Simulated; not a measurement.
# F6AuO2, PBE: a self-consistent calculation at fixed positions

Program: an electronic-structure code (development build), plane waves with its own PAW datasets. The cell is strained, with displaced atoms. It was generated, and needn't be a real material.

## Input

Lengths are in Å, energies in eV and positions fractional. Keys for the starting density, mixing and convergence are left out.

```yaml
crystal:
  lattice:
    - [4.966004, -0.003881, 0.048723]
    - [-1.047635, 4.983338, -0.076509]
    - [-0.011556, -1.1128, 4.941857]
  atoms:
    - { symbol: F, position: [0.074723, 0.775041, 0.698802] }
    - { symbol: F, position: [0.92442, 0.246174, 0.330124] }
    - { symbol: F, position: [0.287034, 0.937087, 0.215339] }
    - { symbol: F, position: [0.711413, 0.074851, 0.802188] }
    - { symbol: Au, position: [0.006222, 0.012014, 0.022661] }
    - { symbol: O, position: [0.529633, 0.42034, 0.565033] }
    - { symbol: O, position: [0.465613, 0.565319, 0.439954] }
    - { symbol: F, position: [0.243348, 0.334315, 0.90994] }
    - { symbol: F, position: [0.748855, 0.667307, 0.087586] }
kpoints:
  mp_grid: { grid: [4, 4, 4], shift: [0.0, 0.5, 0.5] }
magnetization:
  spin_polarized: false
scf:
  occupations: { method: fermi_dirac }
  lower_state_search: "off"
hamiltonian:
  pseudopotentials: { kind: paw }
  xc: pbe
basis:
  ecutwfc: 420
```

## Result

- Free energy: -19118.1552 eV per cell, -2124.2395 eV per atom (its zero depends on the PAW datasets)
- Energy extrapolated to zero smearing: -19118.0448 eV per cell
- Valence electrons: 73
- k-points at the start of the run: 32
- Spin: not polarised

Electrons near each atom are the smooth valence density's integral over a sphere (radii in Å: F 0.96, Au 1.40, O 0.95). The spheres may overlap, only waves up to 11 Å⁻¹ are summed, and the values aren't ionic charges.

| Atom | Electrons |
|---|---|
| F 1 | 6.68 |
| F 2 | 6.71 |
| F 3 | 6.68 |
| F 4 | 6.62 |
| Au 5 | 18.67 |
| O 6 | 5.89 |
| O 7 | 5.89 |
| F 8 | 6.57 |
| F 9 | 6.56 |

Long-wave Fourier components of the smooth valence density, as its integral over the cell times exp(-iG·r), in electrons:

| h k l | d, Å | Re | Im |
|---|---|---|---|
| 0 0 1 | 4.926 | 14.8 | -1.60 |
| 1 0 0 | 4.855 | 13.7 | -0.69 |
| 0 1 0 | 4.846 | 12.3 | -2.01 |
| 0 1 -1 | 3.944 | 17.7 | 1.62 |
| 1 -1 0 | 3.860 | 19.1 | -0.05 |
| 1 0 -1 | 3.533 | 16.7 | 1.25 |
| 1 0 1 | 3.388 | 14.8 | -1.51 |
| 1 -1 1 | 3.291 | 13.8 | -1.02 |
| 1 1 0 | 3.117 | 18.1 | -1.49 |
| 0 1 1 | 3.112 | 16.8 | -1.27 |
| 1 1 -1 | 2.873 | 15.9 | 0.17 |
| 1 -1 -1 | 2.836 | 12.2 | 1.69 |
| 0 0 2 | 2.463 | 3.60 | -0.65 |
| 1 1 1 | 2.446 | -25.1 | -0.73 |

This state isn't known to be the ground state.
